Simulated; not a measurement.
# Sc4Pt6Ge4, r2SCAN: a self-consistent calculation at fixed positions

Program: an electronic-structure code (development build), plane waves with its own PAW datasets. The cell is a slab in vacuum. It was generated, and needn't be a real material.

## Input

Lengths are in Å, energies in eV and positions fractional. Keys for the starting density, mixing and convergence are left out.

```yaml
crystal:
  lattice:
    - [4.045493, 0.0, 0.0]
    - [0.009362, 6.364182, 0.0]
    - [0.0, 0.0, 24.86094234]
  atoms:
    - { symbol: Sc, position: [0.960456, 0.401105, 0.57580474] }
    - { symbol: Sc, position: [0.99641, 0.6408, 0.4561956] }
    - { symbol: Sc, position: [0.021182, 0.910926, 0.63084154] }
    - { symbol: Sc, position: [0.992914, 0.112784, 0.40082916] }
    - { symbol: Pt, position: [0.482779, 0.216759, 0.65809824] }
    - { symbol: Pt, position: [0.508301, 0.80139, 0.37513867] }
    - { symbol: Pt, position: [0.509616, 0.700551, 0.5480174] }
    - { symbol: Pt, position: [0.492511, 0.316557, 0.48969864] }
    - { symbol: Pt, position: [0.004727, 0.002684, 0.51664499] }
    - { symbol: Pt, position: [0.984726, 0.502466, 0.34190176] }
    - { symbol: Ge, position: [0.527724, 0.080506, 0.56888786] }
    - { symbol: Ge, position: [0.511119, 0.926172, 0.46182206] }
    - { symbol: Ge, position: [0.530832, 0.577267, 0.63792888] }
    - { symbol: Ge, position: [0.48929, 0.424551, 0.3979283] }
kpoints:
  mp_grid: { grid: [5, 3, 1], shift: [0.0, 0.0, 0.0] }
magnetization:
  spin_polarized: false
scf:
  occupations: { method: gaussian, width: 0.0157 }
  lower_state_search: "off"
hamiltonian:
  pseudopotentials: { kind: paw }
  xc: r2scan
efield:
  axis: 3
  dipole_correction: true
basis:
  ecutwfc: 500
```

## Result

- Free energy: -101001.8314 eV per cell, -7214.4165 eV per atom (its zero depends on the PAW datasets)
- Energy extrapolated to zero smearing: -101001.8293 eV per cell
- Valence electrons: 208
- k-points at the start of the run: 8
- Spin: not polarised

Electrons near each atom are the smooth valence density's integral over a sphere (radii in Å: Sc 1.40, Pt 1.40, Ge 1.40). The spheres may overlap, only waves up to 11 Å⁻¹ are summed, and the values aren't ionic charges.

| Atom | Electrons |
|---|---|
| Sc 1 | 9.64 |
| Sc 2 | 9.59 |
| Sc 3 | 9.44 |
| Sc 4 | 9.46 |
| Pt 5 | 17.06 |
| Pt 6 | 17.12 |
| Pt 7 | 17.27 |
| Pt 8 | 17.22 |
| Pt 9 | 17.39 |
| Pt 10 | 16.94 |
| Ge 11 | 13.77 |
| Ge 12 | 13.74 |
| Ge 13 | 13.32 |
| Ge 14 | 13.45 |

Long-wave Fourier components of the smooth valence density, as its integral over the cell times exp(-iG·r), in electrons:

| h k l | d, Å | Re | Im |
|---|---|---|---|
| 0 0 1 | 24.861 | -167 | 1.86 |
| 0 0 2 | 12.431 | 74.9 | -1.90 |
| 0 0 3 | 8.287 | 7.09 | 0.94 |
| 0 1 0 | 6.364 | -1.70 | 0.50 |
| 0 0 4 | 6.215 | -34.6 | -1.89 |
| 0 1 1 | 6.165 | 6.89 | 11.2 |
| 0 1 -1 | 6.165 | -16.4 | -14.6 |
| 0 1 2 | 5.665 | 5.67 | -11.4 |
| 0 1 -2 | 5.665 | 30.1 | 17.6 |
| 0 1 3 | 5.048 | -23.6 | 3.88 |
| 0 1 -3 | 5.048 | -26.6 | -5.58 |
| 0 0 5 | 4.972 | 12.2 | 6.49 |
| 0 1 4 | 4.447 | 29.5 | 0.87 |
| 0 1 -4 | 4.447 | 9.61 | -10.1 |

This state isn't known to be the ground state.
